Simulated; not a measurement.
# Cu6Ge2, PBE: a self-consistent calculation at fixed positions

Program: an electronic-structure code (development build), plane waves with its own PAW datasets. The cell is a known structure type with other elements put in, at an estimated volume. It was generated, and needn't be a real material.

## Input

Lengths are in Å, energies in eV and positions fractional. Keys for the starting density, mixing and convergence are left out.

```yaml
crystal:
  lattice:
    - [5.253695, 0.0, 0.0]
    - [0.0, 4.134055, 0.0]
    - [0.0, 0.0, 4.535977]
  atoms:
    - { symbol: Cu, position: [0.0, 0.5, 0.667] }
    - { symbol: Cu, position: [0.5, 0.0, 0.333] }
    - { symbol: Ge, position: [0.0, 0.0, 0.333] }
    - { symbol: Ge, position: [0.5, 0.5, 0.667] }
    - { symbol: Cu, position: [0.25, 0.0, 0.833] }
    - { symbol: Cu, position: [0.75, 0.0, 0.833] }
    - { symbol: Cu, position: [0.75, 0.5, 0.167] }
    - { symbol: Cu, position: [0.25, 0.5, 0.167] }
kpoints:
  mp_grid: { grid: [4, 4, 4], shift: [0.5, 0.5, 0.0] }
magnetization:
  spin_polarized: false
scf:
  occupations: { method: gaussian, width: 0.0106 }
  lower_state_search: "off"
hamiltonian:
  pseudopotentials: { kind: paw }
  xc: pbe
basis:
  ecutwfc: 420
```

## Result

- Free energy: -48341.0104 eV per cell, -6042.6263 eV per atom (its zero depends on the PAW datasets)
- Energy extrapolated to zero smearing: -48341.0102 eV per cell
- Valence electrons: 142
- k-points at the start of the run: 12
- Spin: not polarised

Electrons near each atom are the smooth valence density's integral over a sphere (radii in Å: Cu 1.40, Ge 1.40). The spheres may overlap, only waves up to 11 Å⁻¹ are summed, and the values aren't ionic charges.

| Atom | Electrons |
|---|---|
| Cu 1 | 18.96 |
| Cu 2 | 18.96 |
| Ge 3 | 13.32 |
| Ge 4 | 13.32 |
| Cu 5 | 18.96 |
| Cu 6 | 18.96 |
| Cu 7 | 18.96 |
| Cu 8 | 18.96 |

Long-wave Fourier components of the smooth valence density, as its integral over the cell times exp(-iG·r), in electrons:

| h k l | d, Å | Re | Im |
|---|---|---|---|
| 0 0 1 | 4.536 | 5.13 | 0.00 |
| 1 0 1 | 3.433 | 0.00 | 8.72 |
| 1 0 -1 | 3.433 | 0.00 | -8.72 |
| 1 1 0 | 3.249 | -9.99 | 0.00 |
| 1 -1 0 | 3.249 | -9.99 | 0.00 |
| 0 1 1 | 3.055 | 0.00 | 8.56 |
| 0 1 -1 | 3.055 | 0.00 | -8.56 |
| 1 1 1 | 2.641 | 4.71 | 0.00 |
| 1 1 -1 | 2.641 | 4.71 | 0.00 |
| 1 -1 1 | 2.641 | 4.71 | 0.00 |
| 1 -1 -1 | 2.641 | 4.71 | 0.00 |
| 2 0 0 | 2.627 | -9.43 | 0.00 |
| 2 0 1 | 2.273 | -45.3 | 0.00 |
| 2 0 -1 | 2.273 | -45.3 | 0.00 |

This state isn't known to be the ground state.
